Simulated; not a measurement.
# Y2Pt4, a composed functional: a self-consistent calculation at fixed positions

Program: an electronic-structure code (development build), plane waves with its own PAW datasets. The cell is a known structure type with other elements put in, at an estimated volume. It was generated, and needn't be a real material.

## Input

Lengths are in Å, energies in eV and positions fractional. Keys for the starting density, mixing and convergence are left out.

```yaml
crystal:
  lattice:
    - [0.0, 3.870134, 3.870134]
    - [3.870134, 0.0, 3.870134]
    - [3.870134, 3.870134, 0.0]
  atoms:
    - { symbol: "Y", position: [0.0, 0.0, 0.0] }
    - { symbol: "Y", position: [0.25, 0.25, 0.25] }
    - { symbol: Pt, position: [0.625, 0.625, 0.625] }
    - { symbol: Pt, position: [0.125, 0.625, 0.625] }
    - { symbol: Pt, position: [0.625, 0.625, 0.125] }
    - { symbol: Pt, position: [0.625, 0.125, 0.625] }
kpoints:
  mp_grid: { grid: [4, 4, 4], shift: [0.0, 0.0, 0.0] }
magnetization:
  spin_polarized: false
scf:
  occupations: { method: fermi_dirac }
  lower_state_search: "off"
hamiltonian:
  pseudopotentials: { kind: paw }
  xc: { exchange: r2scan, correlation: pbe }
basis:
  ecutwfc: 500
```

## Result

- Free energy: -57864.7763 eV per cell, -9644.1294 eV per atom (its zero depends on the PAW datasets)
- Energy extrapolated to zero smearing: -57864.7243 eV per cell
- Valence electrons: 94
- k-points at the start of the run: 8
- Spin: not polarised

Electrons near each atom are the smooth valence density's integral over a sphere (radii in Å: Y 1.40, Pt 1.40). The spheres may overlap, only waves up to 11 Å⁻¹ are summed, and the values aren't ionic charges.

| Atom | Electrons |
|---|---|
| Y 1 | 8.80 |
| Y 2 | 8.80 |
| Pt 3 | 17.09 |
| Pt 4 | 17.09 |
| Pt 5 | 17.09 |
| Pt 6 | 17.09 |

Long-wave Fourier components of the smooth valence density, as its integral over the cell times exp(-iG·r), in electrons:

| h k l | d, Å | Re | Im |
|---|---|---|---|
| 0 1 0 | 4.469 | -12.7 | 12.7 |
| 1 0 0 | 4.469 | -12.7 | 12.7 |
| 0 0 1 | 4.469 | -12.7 | 12.7 |
| 1 1 1 | 4.469 | -12.7 | -12.7 |
| 1 -1 0 | 2.737 | 9.14 | 0.00 |
| 0 1 -1 | 2.737 | 9.14 | 0.00 |
| 1 0 -1 | 2.737 | 9.14 | 0.00 |
| 1 1 2 | 2.737 | 9.14 | 0.00 |
| 1 2 1 | 2.737 | 9.14 | 0.00 |
| 2 1 1 | 2.737 | 9.14 | 0.00 |
| 0 2 1 | 2.334 | 15.3 | 15.3 |
| 1 1 -1 | 2.334 | 15.3 | -15.3 |
| 1 2 0 | 2.334 | 15.3 | 15.3 |
| 1 -1 1 | 2.334 | 15.3 | -15.3 |

This state isn't known to be the ground state.
